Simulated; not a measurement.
# S2F2Pr2, RPBE with spin-orbit coupling: a self-consistent calculation at fixed positions

Program: an electronic-structure code (development build), plane waves with its own PAW datasets. The cell is a known structure type with other elements put in, at an estimated volume. It was generated, and needn't be a real material.

## Input

Lengths are in Å, energies in eV and positions fractional. Keys for the starting density, mixing and convergence are left out.

```yaml
crystal:
  lattice:
    - [3.906178, 0.0, 0.0]
    - [0.0, 3.906178, 0.0]
    - [0.0, 0.0, 7.010862]
  atoms:
    - { symbol: S, position: [0.25, 0.25, 0.6461] }
    - { symbol: S, position: [0.75, 0.75, 0.3539] }
    - { symbol: F, position: [0.75, 0.25, 0.0] }
    - { symbol: F, position: [0.25, 0.75, 0.0] }
    - { symbol: Pr, position: [0.25, 0.25, 0.22887], spin: 2, spin_axis: [0.0, 0.0, 1.0] }
    - { symbol: Pr, position: [0.75, 0.75, 0.77113], spin: 2, spin_axis: [0.0, 0.0, 1.0] }
kpoints:
  mp_grid: { grid: [5, 5, 3], shift: [0.0, 0.0, 0.5] }
magnetization:
  noncollinear: true
  spin_orbit: true
scf:
  occupations: { method: fermi_dirac, width: 0.0872 }
hamiltonian:
  pseudopotentials: { kind: paw_fr }
  xc: rpbe
basis:
  ecutwfc: 420
```

## Result

- Free energy: -17345.9856 eV per cell, -2890.9976 eV per atom (its zero depends on the PAW datasets)
- Energy extrapolated to zero smearing: -17345.8700 eV per cell
- Valence electrons: 52
- k-points at the start of the run: 12
- Spin: spinor wavefunctions
- Total spin moment of the cell: about (0.0, 0.0, 3.9) μB

Electrons near each atom are the smooth valence density's integral over a sphere (radii in Å: S 1.32, F 0.96, Pr 1.40). The spheres may overlap, only waves up to 11 Å⁻¹ are summed, and the values aren't ionic charges. The spin moments are the program's own, under a smooth weight round each atom that overlaps its neighbours', so an atom can show some of a neighbour's spin and they needn't add up to the total.

| Atom | Electrons | Spin moment (x, y, z), μB |
|---|---|---|
| S 1 | 5.44 | 0.00, 0.00, -0.04 |
| S 2 | 5.44 | 0.00, 0.00, -0.04 |
| F 3 | 6.74 | 0.00, 0.00, 0.03 |
| F 4 | 6.74 | 0.00, 0.00, 0.03 |
| Pr 5 | 10.36 | 0.00, 0.00, 1.82 |
| Pr 6 | 10.36 | 0.00, 0.00, 1.82 |

Long-wave Fourier components of the smooth valence density, as its integral over the cell times exp(-iG·r), in electrons:

| h k l | d, Å | Re | Im |
|---|---|---|---|
| 0 0 1 | 7.011 | 9.83 | 0.00 |
| 0 0 2 | 3.505 | -3.26 | 0.00 |
| 0 1 1 | 3.412 | -7.86 | 0.00 |
| 0 1 -1 | 3.412 | 7.86 | 0.00 |
| 1 0 1 | 3.412 | -7.86 | 0.00 |
| 1 0 -1 | 3.412 | 7.86 | 0.00 |
| 1 1 0 | 2.762 | -4.09 | 0.00 |
| 1 -1 0 | 2.762 | 4.09 | 0.00 |
| 0 1 2 | 2.609 | -6.26 | 0.00 |
| 0 1 -2 | 2.609 | 6.26 | 0.00 |
| 1 0 2 | 2.609 | -6.26 | 0.00 |
| 1 0 -2 | 2.609 | 6.26 | 0.00 |
| 1 1 1 | 2.570 | 11.2 | 0.00 |
| 1 1 -1 | 2.570 | 11.2 | 0.00 |

This state isn't known to be the ground state. An open f shell has many self-consistent states, and a run often ends in a higher one.
